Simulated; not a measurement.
# O3TiLa, a composed functional: a self-consistent calculation at fixed positions

Program: an electronic-structure code (development build), plane waves with its own PAW datasets. The cell matches entry 4124868 of the Crystallography Open Database, at 1.044 times its volume per atom.

## Input

Lengths are in Å, energies in eV and positions fractional. Keys for the starting density, mixing and convergence are left out.

```yaml
crystal:
  lattice:
    - [3.976874, 0.0, 0.0]
    - [0.0, 3.976874, 0.0]
    - [0.0, 0.0, 3.976874]
  atoms:
    - { symbol: O, position: [0.5, 0.5, 0.0] }
    - { symbol: O, position: [0.0, 0.5, 0.5] }
    - { symbol: O, position: [0.5, 0.0, 0.5] }
    - { symbol: Ti, position: [0.5, 0.5, 0.5] }
    - { symbol: La, position: [0.0, 0.0, 0.0] }
kpoints:
  mp_grid: { grid: [3, 3, 3], shift: [0, 0, 0] }
magnetization:
  spin_polarized: false
scf:
  occupations: { method: cold, width: 0.2231 }
hamiltonian:
  pseudopotentials: { kind: paw }
  xc: { exchange: pbesol, correlation: pbesol, exx: { coeff: 0.32 } }
basis:
  ecutwfc: 420
```

## Result

The hybrid ran on the mesh above. Its free energy and density were then corrected to a 5×5×5 mesh, by adding the change that a PBEsol run showed between the two meshes.

- Free energy: -10378.7317 eV per cell, -2075.7463 eV per atom (its zero depends on the PAW datasets)
- Valence electrons: 41
- k-points at the start of the run: 4
- Spin: not polarised

Electrons near each atom are the smooth valence density's integral over a sphere (radii in Å: O 0.95, Ti 1.40, La 1.40). The spheres may overlap, only waves up to 11 Å⁻¹ are summed, and the values aren't ionic charges.

| Atom | Electrons |
|---|---|
| O 1 | 5.75 |
| O 2 | 5.75 |
| O 3 | 5.75 |
| Ti 4 | 11.90 |
| La 5 | 7.99 |

Long-wave Fourier components of the smooth valence density, as the integral over the cell of the density times exp(-iG·r), in electrons:

| h k l | d, Å | Re | Im |
|---|---|---|---|
| 0 0 1 | 3.977 | -8.07 | 0.00 |
| 0 1 0 | 3.977 | -8.07 | 0.00 |
| 1 0 0 | 3.977 | -8.07 | 0.00 |
| 0 1 1 | 2.812 | 5.99 | 0.00 |
| 0 1 -1 | 2.812 | 5.99 | 0.00 |
| 1 0 1 | 2.812 | 5.99 | 0.00 |
| 1 0 -1 | 2.812 | 5.99 | 0.00 |
| 1 1 0 | 2.812 | 5.99 | 0.00 |
| 1 -1 0 | 2.812 | 5.99 | 0.00 |
| 1 1 1 | 2.296 | 7.48 | 0.00 |
| 1 1 -1 | 2.296 | 7.48 | 0.00 |
| 1 -1 1 | 2.296 | 7.48 | 0.00 |
| 1 -1 -1 | 2.296 | 7.48 | 0.00 |
| 0 0 2 | 1.988 | 15.0 | 0.00 |

This state isn't known to be the ground state.
